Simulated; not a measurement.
# As4Zr5Pd4, r2SCAN: a self-consistent calculation at fixed positions

Program: an electronic-structure code (development build), plane waves with its own PAW datasets. The cell is a known structure type with other elements put in, at an estimated volume. It was generated, and needn't be a real material.

## Input

Lengths are in Å, energies in eV and positions fractional. Keys for the starting density, mixing and convergence are left out.

```yaml
crystal:
  lattice:
    - [0.0, 0.0, 3.841221]
    - [5.297909, -5.297909, 1.920611]
    - [5.297909, 5.297909, -1.920611]
  atoms:
    - { symbol: As, position: [0.24482, 0.82177, 0.31141] }
    - { symbol: As, position: [0.06659, 0.68859, 0.82177] }
    - { symbol: As, position: [0.75518, 0.17823, 0.68859] }
    - { symbol: As, position: [0.93341, 0.31141, 0.17823] }
    - { symbol: Zr, position: [0.38055, 0.92917, 0.69027] }
    - { symbol: Zr, position: [0.30972, 0.30973, 0.92917] }
    - { symbol: Zr, position: [0.61945, 0.07083, 0.30973] }
    - { symbol: Zr, position: [0.69028, 0.69027, 0.07083] }
    - { symbol: Pd, position: [0.11028, 0.29519, 0.51575] }
    - { symbol: Pd, position: [0.40547, 0.48425, 0.29519] }
    - { symbol: Pd, position: [0.88972, 0.70481, 0.48425] }
    - { symbol: Pd, position: [0.59453, 0.51575, 0.70481] }
    - { symbol: Zr, position: [0.0, 0.0, 0.0] }
kpoints:
  mp_grid: { grid: [5, 3, 3], shift: [0.0, 0.5, 0.5] }
magnetization:
  spin_polarized: false
scf:
  occupations: { method: fermi_dirac }
  lower_state_search: "off"
hamiltonian:
  pseudopotentials: { kind: paw }
  xc: r2scan
basis:
  ecutwfc: 500
```

## Result

- Free energy: -68388.6950 eV per cell, -5260.6688 eV per atom (its zero depends on the PAW datasets)
- Energy extrapolated to zero smearing: -68388.5841 eV per cell
- Valence electrons: 192
- k-points at the start of the run: 23
- Spin: not polarised

Electrons near each atom are the smooth valence density's integral over a sphere (radii in Å: As 1.40, Zr 1.40, Pd 1.40). The spheres may overlap, only waves up to 11 Å⁻¹ are summed, and the values aren't ionic charges.

| Atom | Electrons |
|---|---|
| As 1 | 14.68 |
| As 2 | 14.68 |
| As 3 | 14.68 |
| As 4 | 14.68 |
| Zr 5 | 10.13 |
| Zr 6 | 10.12 |
| Zr 7 | 10.13 |
| Zr 8 | 10.12 |
| Pd 9 | 17.56 |
| Pd 10 | 17.56 |
| Pd 11 | 17.56 |
| Pd 12 | 17.56 |
| Zr 13 | 10.39 |

Long-wave Fourier components of the smooth valence density, as its integral over the cell times exp(-iG·r), in electrons:

| h k l | d, Å | Re | Im |
|---|---|---|---|
| 0 0 1 | 7.492 | -19.0 | 0.00 |
| 0 1 0 | 7.492 | -19.0 | 0.00 |
| 0 1 1 | 5.298 | 5.96 | 0.00 |
| 0 1 -1 | 5.298 | 5.96 | 0.00 |
| 0 0 2 | 3.746 | -20.7 | 0.00 |
| 0 2 0 | 3.746 | -20.7 | 0.00 |
| 1 0 0 | 3.611 | 11.1 | 0.00 |
| 1 0 -1 | 3.611 | 11.1 | 0.00 |
| 1 1 0 | 3.611 | 11.1 | 0.00 |
| 1 1 -1 | 3.611 | 11.1 | 0.00 |
| 0 1 2 | 3.351 | -11.7 | 0.00 |
| 0 1 -2 | 3.351 | 26.6 | 0.00 |
| 0 2 1 | 3.351 | 26.6 | 0.00 |
| 0 2 -1 | 3.351 | -11.7 | 0.00 |

This state isn't known to be the ground state.
